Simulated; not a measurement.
# Rb3, a composed functional: a self-consistent calculation at fixed positions

Program: an electronic-structure code (development build), plane waves with its own PAW datasets. The system is an isolated atom, molecule or cluster in a periodic box.

## Input

Lengths are in Å, energies in eV and positions fractional. Keys for the starting density, mixing and convergence are left out.

```yaml
crystal:
  lattice:
    - [13.102428, 0.0, 0.0]
    - [0.0, 15.597425, 0.0]
    - [0.0, 0.0, 16.670986]
  atoms:
    - { symbol: Rb, position: [0.469466997, 0.389798848, 0.561030275] }
    - { symbol: Rb, position: [0.451067599, 0.62108612, 0.645487037] }
    - { symbol: Rb, position: [0.548932401, 0.37891388, 0.354512963] }
kpoints:
  mp_grid: { grid: [1, 1, 1], shift: [0.0, 0.0, 0.0] }
magnetization:
  spin_polarized: true
scf:
  occupations: { method: gaussian, width: 0.02 }
hamiltonian:
  pseudopotentials: { kind: paw }
  xc: { exchange: { b88: 0.51, rpw86: 0.49 }, correlation: lyp }
basis:
  ecutwfc: 420
```

## Result

- Free energy: -9873.0078 eV per cell, -3291.0026 eV per atom (its zero depends on the PAW datasets)
- Energy extrapolated to zero smearing: -9873.0078 eV per cell
- Valence electrons: 27
- k-points at the start of the run: 1
- Spin: collinear
- Total spin moment of the cell: about -1.0 μB

Electrons near each atom are the smooth valence density's integral over a sphere (radii in Å: Rb 1.40). The spheres may overlap, only waves up to 11 Å⁻¹ are summed, and the values aren't ionic charges. The spin moments are the program's own, from other spheres that don't overlap.

| Atom | Electrons | Spin moment, μB |
|---|---|---|
| Rb 1 | 7.42 | -0.01 |
| Rb 2 | 7.41 | -0.10 |
| Rb 3 | 7.41 | -0.06 |

Long-wave Fourier components of the smooth valence density, as its integral over the cell times exp(-iG·r), in electrons:

| h k l | d, Å | Re | Im |
|---|---|---|---|
| 0 0 1 | 16.671 | -18.6 | 3.23 |
| 0 1 0 | 15.597 | -19.2 | -5.50 |
| 1 0 0 | 13.102 | -24.5 | -1.62 |
| 0 1 1 | 11.390 | 6.21 | 2.50 |
| 0 1 -1 | 11.390 | 20.5 | 7.37 |
| 1 0 1 | 10.302 | 21.5 | -1.56 |
| 1 0 -1 | 10.302 | 12.5 | 4.43 |
| 1 1 0 | 10.032 | 19.8 | 6.32 |
| 1 -1 0 | 10.032 | 15.0 | -3.89 |
| 1 1 1 | 8.596 | -10.1 | -3.76 |
| 1 1 -1 | 8.596 | -16.6 | -7.59 |
| 1 -1 1 | 8.596 | -20.6 | 6.12 |
| 1 -1 -1 | 8.596 | -1.54 | 0.91 |
| 0 0 2 | 8.335 | 1.73 | -5.37 |

This state isn't known to be the ground state.
